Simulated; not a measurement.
# Cu2Sb2, r2SCAN +U: a self-consistent calculation at fixed positions

Program: an electronic-structure code (development build), plane waves with its own PAW datasets. The cell is a known structure type with other elements put in, at an estimated volume. It was generated, and needn't be a real material.

## Input

Lengths are in Å, energies in eV and positions fractional. Keys for the starting density, mixing and convergence are left out.

```yaml
crystal:
  lattice:
    - [5.43170711, 2.71585356, 2.71585356]
    - [2.71585356, 5.43170711, 2.71585356]
    - [2.71585356, 2.71585356, 5.43170711]
  atoms:
    - { symbol: Cu, position: [0.0, 0.0, 0.0], spin: 2.0 }
    - { symbol: Cu, position: [0.5, 0.5, 0.5], spin: 2.0 }
    - { symbol: Sb, position: [0.25, 0.25, 0.25] }
    - { symbol: Sb, position: [0.75, 0.75, 0.75] }
kpoints:
  mp_grid: { grid: [6, 6, 6], shift: [0.0, 0.0, 0.0] }
magnetization:
  spin_polarized: true
scf:
  occupations: { method: fermi_dirac, width: 0.0432 }
hamiltonian:
  pseudopotentials: { kind: paw }
  xc: r2scan
  hubbard:
    projectors: all-electron-ortho-atomic
    sites: [{ species: Cu, l: d, u_eff: 4.38 }]
basis:
  ecutwfc: 500
```

## Result

- Free energy: -26258.9444 eV per cell, -6564.7361 eV per atom (its zero depends on the PAW datasets)
- Energy extrapolated to zero smearing: -26258.9382 eV per cell
- Valence electrons: 68
- k-points at the start of the run: 32
- Spin: collinear, with every site's spin moment under 0.01 μB

Electrons near each atom are the smooth valence density's integral over a sphere (radii in Å: Cu 1.40, Sb 1.40). The spheres may overlap, only waves up to 11 Å⁻¹ are summed, and the values aren't ionic charges.

| Atom | Electrons |
|---|---|
| Cu 1 | 18.59 |
| Cu 2 | 18.59 |
| Sb 3 | 13.14 |
| Sb 4 | 13.14 |

Long-wave Fourier components of the smooth valence density, as its integral over the cell times exp(-iG·r), in electrons:

| h k l | d, Å | Re | Im |
|---|---|---|---|
| 2 2 2 | 3.136 | 11.5 | 0.00 |
| 1 0 1 | 3.136 | 11.5 | 0.00 |
| 0 1 1 | 3.136 | 11.5 | 0.00 |
| 1 1 0 | 3.136 | 11.5 | 0.00 |
| 2 1 1 | 2.716 | 44.0 | 0.00 |
| 1 1 2 | 2.716 | 44.0 | 0.00 |
| 1 2 1 | 2.716 | 44.0 | 0.00 |
| 3 2 3 | 1.920 | 33.2 | 0.00 |
| 3 3 2 | 1.920 | 33.2 | 0.00 |
| 2 3 3 | 1.920 | 33.2 | 0.00 |
| 1 -1 0 | 1.920 | 33.2 | 0.00 |
| 0 1 -1 | 1.920 | 33.2 | 0.00 |
| 1 0 -1 | 1.920 | 33.2 | 0.00 |
| 4 3 3 | 1.638 | 10.1 | 0.00 |

This state isn't known to be the ground state.
